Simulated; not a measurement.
# La2S2F2, Hartree-Fock: a self-consistent calculation at fixed positions

Program: an electronic-structure code (development build), plane waves with its own PAW datasets. The cell is strained, with displaced atoms. It was generated, and needn't be a real material.

## Input

Lengths are in Å, energies in eV and positions fractional. Keys for the starting density, mixing and convergence are left out.

```yaml
crystal:
  lattice:
    - [4.072388, -0.000821, 0.009291]
    - [-0.000821, 4.066148, -5.5e-05]
    - [0.016092, -9.5e-05, 7.062046]
  atoms:
    - { symbol: La, position: [0.262184, 0.235573, 0.234182] }
    - { symbol: La, position: [0.747134, 0.746119, 0.771974] }
    - { symbol: S, position: [0.250979, 0.242667, 0.657638] }
    - { symbol: S, position: [0.755499, 0.756058, 0.348902] }
    - { symbol: F, position: [0.72975, 0.240923, 0.004704] }
    - { symbol: F, position: [0.242337, 0.752606, 0.998622] }
kpoints:
  mp_grid: { grid: [3, 3, 2], shift: [0, 0, 0] }
magnetization:
  spin_polarized: false
scf:
  occupations: { method: fermi_dirac }
hamiltonian:
  pseudopotentials: { kind: paw }
  xc: hf
basis:
  ecutwfc: 420
```

## Result

The hybrid ran on the mesh above. Its free energy and density were then corrected to a 5×5×3 mesh, by adding the change that a PBE run showed between the two meshes.

- Free energy: -15749.9998 eV per cell, -2625.0000 eV per atom (its zero depends on the PAW datasets)
- Valence electrons: 48
- k-points at the start of the run: 10
- Spin: not polarised

Electrons near each atom are the smooth valence density's integral over a sphere (radii in Å: La 1.40, S 1.32, F 0.96). The spheres may overlap, only waves up to 11 Å⁻¹ are summed, and the values aren't ionic charges.

| Atom | Electrons |
|---|---|
| La 1 | 7.90 |
| La 2 | 7.90 |
| S 3 | 5.54 |
| S 4 | 5.54 |
| F 5 | 6.86 |
| F 6 | 6.86 |

Long-wave Fourier components of the smooth valence density, as its integral over the cell times exp(-iG·r), in electrons:

| h k l | d, Å | Re | Im |
|---|---|---|---|
| 0 0 1 | 7.062 | 9.49 | -0.05 |
| 1 0 0 | 4.072 | -0.94 | -0.03 |
| 0 1 0 | 4.066 | 1.20 | 0.03 |
| 1 0 1 | 3.535 | -4.36 | 0.23 |
| 0 0 2 | 3.531 | -0.21 | 0.23 |
| 0 1 -1 | 3.524 | 4.52 | 0.64 |
| 0 1 1 | 3.524 | -3.91 | -0.47 |
| 1 0 -1 | 3.521 | 3.17 | -0.17 |
| 1 -1 0 | 2.878 | 1.42 | -1.49 |
| 1 1 0 | 2.877 | -1.53 | 1.06 |
| 1 0 2 | 2.674 | -5.25 | 0.33 |
| 1 -1 1 | 2.668 | -12.5 | -0.54 |
| 1 1 1 | 2.667 | 12.4 | 0.92 |
| 0 1 -2 | 2.666 | 5.98 | 0.33 |

This state isn't known to be the ground state.
